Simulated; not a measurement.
# F6Zn2Ni, LDA +U: a self-consistent calculation at fixed positions

Program: an electronic-structure code (development build), plane waves with its own PAW datasets. The cell is a known structure type with other elements put in, at an estimated volume. It was generated, and needn't be a real material.

## Input

Lengths are in Å, energies in eV and positions fractional. Keys for the starting density, mixing and convergence are left out.

```yaml
crystal:
  lattice:
    - [5.16938287, 0.0, 0.0]
    - [-2.58469144, 4.47681882, 0.0]
    - [0.0, 0.0, 4.15297341]
  atoms:
    - { symbol: F, position: [0.1626, 0.8374, 0.226] }
    - { symbol: F, position: [0.1626, 0.3252, 0.226] }
    - { symbol: F, position: [0.6748, 0.8374, 0.226] }
    - { symbol: F, position: [0.8374, 0.1626, 0.774] }
    - { symbol: F, position: [0.3252, 0.1626, 0.774] }
    - { symbol: F, position: [0.8374, 0.6748, 0.774] }
    - { symbol: Zn, position: [0.3333, 0.6667, 0.7088] }
    - { symbol: Zn, position: [0.6667, 0.3333, 0.2912] }
    - { symbol: Ni, position: [0.0, 0.0, 0.0], spin: 2.0 }
kpoints:
  mp_grid: { grid: [4, 4, 4], shift: [0.0, 0.0, 0.5] }
magnetization:
  spin_polarized: true
  magnetic_field: -2.96
scf:
  occupations: { method: fermi_dirac }
hamiltonian:
  pseudopotentials: { kind: paw }
  xc: lda
  hubbard:
    projectors: all-electron-ortho-atomic
    sites: [{ species: Ni, l: d, u_eff: 6.31 }]
total_charge: 1
basis:
  ecutwfc: 420
```

## Result

- Free energy: -17028.1527 eV per cell, -1892.0170 eV per atom (its zero depends on the PAW datasets)
- Energy extrapolated to zero smearing: -17028.1416 eV per cell
- Valence electrons: 83
- k-points at the start of the run: 20
- Spin: collinear
- Total spin moment of the cell: about -1.0 μB

Electrons near each atom are the smooth valence density's integral over a sphere (radii in Å: F 0.96, Zn 1.40, Ni 1.38). The spheres may overlap, only waves up to 11 Å⁻¹ are summed, and the values aren't ionic charges. The spin moments are the program's own, from other spheres that don't overlap.

| Atom | Electrons | Spin moment, μB |
|---|---|---|
| F 1 | 6.70 | -0.04 |
| F 2 | 6.68 | 0.00 |
| F 3 | 6.68 | 0.00 |
| F 4 | 6.70 | -0.04 |
| F 5 | 6.68 | 0.00 |
| F 6 | 6.68 | 0.00 |
| Zn 7 | 10.36 | -0.01 |
| Zn 8 | 10.36 | -0.01 |
| Ni 9 | 20.85 | -0.76 |

Eigenvalues of the Hubbard occupation matrices (spin up; spin down):

- Ni 9 3d: 0.28 0.34 0.99 0.99 1.00; 0.46 0.94 0.99 1.00 1.00

Long-wave Fourier components of the smooth valence density, as its integral over the cell times exp(-iG·r), in electrons:

| h k l | d, Å | Re | Im |
|---|---|---|---|
| 1 0 0 | 4.477 | 13.1 | 0.00 |
| 0 1 0 | 4.477 | 13.1 | 0.00 |
| 1 -1 0 | 4.477 | 13.0 | 0.00 |
| 0 0 1 | 4.153 | 15.7 | 0.00 |
| 0 1 1 | 3.045 | 11.3 | 0.00 |
| 0 1 -1 | 3.045 | 21.5 | 0.00 |
| 1 0 1 | 3.045 | 21.5 | 0.00 |
| 1 0 -1 | 3.045 | 11.3 | 0.00 |
| 1 -1 1 | 3.045 | 11.3 | 0.00 |
| 1 -1 -1 | 3.045 | 21.6 | 0.00 |
| 1 1 0 | 2.585 | 17.8 | 0.00 |
| 2 -1 0 | 2.585 | 17.8 | 0.00 |
| 1 -2 0 | 2.585 | 17.8 | 0.00 |
| 2 0 0 | 2.238 | -8.92 | 0.00 |

This state isn't known to be the ground state.
